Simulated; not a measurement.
# SO4Os, r2SCAN: a self-consistent calculation at fixed positions

Program: an electronic-structure code (development build), plane waves with its own PAW datasets. The cell is a known structure type with other elements put in, at an estimated volume. It was generated, and needn't be a real material.

## Input

Lengths are in Å, energies in eV and positions fractional. Keys for the starting density, mixing and convergence are left out.

```yaml
crystal:
  lattice:
    - [0.0, 3.593563, 3.593563]
    - [3.593563, 0.0, 3.593563]
    - [3.593563, 3.593563, 0.0]
  atoms:
    - { symbol: S, position: [0.0, 0.0, 0.0] }
    - { symbol: O, position: [0.88, 0.88, 0.88] }
    - { symbol: O, position: [0.88, 0.88, 0.36] }
    - { symbol: O, position: [0.36, 0.88, 0.88] }
    - { symbol: O, position: [0.88, 0.36, 0.88] }
    - { symbol: Os, position: [0.75, 0.75, 0.75] }
kpoints:
  mp_grid: { grid: [4, 4, 4], shift: [0.0, 0.0, 0.0] }
magnetization:
  spin_polarized: false
scf:
  occupations: { method: fermi_dirac }
  lower_state_search: "off"
hamiltonian:
  pseudopotentials: { kind: paw }
  xc: r2scan
basis:
  ecutwfc: 500
```

## Result

- Free energy: -14556.6023 eV per cell, -2426.1004 eV per atom (its zero depends on the PAW datasets)
- Energy extrapolated to zero smearing: -14556.5534 eV per cell
- Valence electrons: 46
- k-points at the start of the run: 8
- Spin: not polarised

Electrons near each atom are the smooth valence density's integral over a sphere (radii in Å: S 1.32, O 0.95, Os 1.40). The spheres may overlap, only waves up to 11 Å⁻¹ are summed, and the values aren't ionic charges.

| Atom | Electrons |
|---|---|
| S 1 | 10.01 |
| O 2 | 6.38 |
| O 3 | 6.38 |
| O 4 | 6.38 |
| O 5 | 6.38 |
| Os 6 | 18.82 |

Long-wave Fourier components of the smooth valence density, as its integral over the cell times exp(-iG·r), in electrons:

| h k l | d, Å | Re | Im |
|---|---|---|---|
| 0 0 1 | 4.149 | 11.5 | 18.2 |
| 0 1 0 | 4.149 | 11.5 | 18.2 |
| 1 0 0 | 4.149 | 11.5 | 18.2 |
| 1 1 1 | 4.149 | 11.5 | -18.2 |
| 0 1 1 | 3.594 | -6.25 | 0.00 |
| 1 0 1 | 3.594 | -6.25 | 0.00 |
| 1 1 0 | 3.594 | -6.25 | 0.00 |
| 1 2 1 | 2.541 | 9.30 | 0.00 |
| 2 1 1 | 2.541 | 9.30 | 0.00 |
| 0 1 -1 | 2.541 | 9.30 | 0.00 |
| 1 0 -1 | 2.541 | 9.30 | 0.00 |
| 1 1 2 | 2.541 | 9.30 | 0.00 |
| 1 -1 0 | 2.541 | 9.30 | 0.00 |
| 0 1 2 | 2.167 | -3.57 | -1.20 |

This state isn't known to be the ground state.
